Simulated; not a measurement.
# Rb2F6Si, r2SCAN: a self-consistent calculation at fixed positions

Program: an electronic-structure code (development build), plane waves with its own PAW datasets. The cell is a known structure type with other elements put in, then strained and with its atoms displaced. It was generated, and needn't be a real material.

## Input

Lengths are in Å, energies in eV and positions fractional. Keys for the starting density, mixing and convergence are left out.

```yaml
crystal:
  lattice:
    - [5.887412, -0.243611, -0.014849]
    - [-3.154679, 5.151248, 0.001222]
    - [-0.012221, -0.005895, 4.852573]
  atoms:
    - { symbol: Rb, position: [0.308275, 0.66843, 0.696057] }
    - { symbol: Rb, position: [0.666755, 0.337929, 0.322253] }
    - { symbol: F, position: [0.118884, 0.865987, 0.218964] }
    - { symbol: F, position: [0.167814, 0.315671, 0.177285] }
    - { symbol: F, position: [0.70903, 0.86177, 0.227599] }
    - { symbol: F, position: [0.822749, 0.118481, 0.804027] }
    - { symbol: F, position: [0.289104, 0.16548, 0.784618] }
    - { symbol: F, position: [0.824489, 0.695814, 0.770183] }
    - { symbol: Si, position: [0.999967, 0.053884, 0.014584] }
kpoints:
  mp_grid: { grid: [4, 4, 4], shift: [0.5, 0.5, 0.5] }
magnetization:
  spin_polarized: false
scf:
  occupations: { method: fermi_dirac }
  lower_state_search: "off"
hamiltonian:
  pseudopotentials: { kind: paw }
  xc: r2scan
basis:
  ecutwfc: 500
```

## Result

- Free energy: -12064.9454 eV per cell, -1340.5495 eV per atom (its zero depends on the PAW datasets)
- Energy extrapolated to zero smearing: -12064.9454 eV per cell
- Valence electrons: 64
- k-points at the start of the run: 32
- Spin: not polarised

Electrons near each atom are the smooth valence density's integral over a sphere (radii in Å: Rb 1.40, F 0.96, Si 1.40). The spheres may overlap, only waves up to 11 Å⁻¹ are summed, and the values aren't ionic charges.

| Atom | Electrons |
|---|---|
| Rb 1 | 7.46 |
| Rb 2 | 7.46 |
| F 3 | 6.74 |
| F 4 | 6.89 |
| F 5 | 6.77 |
| F 6 | 6.83 |
| F 7 | 6.75 |
| F 8 | 6.70 |
| Si 9 | 6.73 |

Long-wave Fourier components of the smooth valence density, as the integral over the cell of the density times exp(-iG·r), in electrons:

| h k l | d, Å | Re | Im |
|---|---|---|---|
| 1 -1 0 | 5.262 | 9.71 | 0.78 |
| 0 1 0 | 5.016 | 7.27 | -0.38 |
| 1 0 0 | 4.893 | 7.09 | 1.20 |
| 0 0 1 | 4.853 | 6.48 | 0.48 |
| 1 -1 -1 | 3.573 | 7.54 | 3.86 |
| 1 -1 1 | 3.562 | 4.75 | 2.41 |
| 0 1 -1 | 3.493 | 5.87 | -1.97 |
| 0 1 1 | 3.483 | 4.31 | -3.25 |
| 1 0 -1 | 3.455 | 4.86 | -0.17 |
| 1 0 1 | 3.436 | 6.12 | -2.59 |
| 1 -2 0 | 3.016 | 0.37 | 1.66 |
| 2 -1 0 | 2.936 | 0.29 | -1.40 |
| 1 1 0 | 2.807 | -2.06 | 3.53 |
| 2 -2 0 | 2.631 | -14.9 | -3.25 |

This state isn't known to be the ground state.
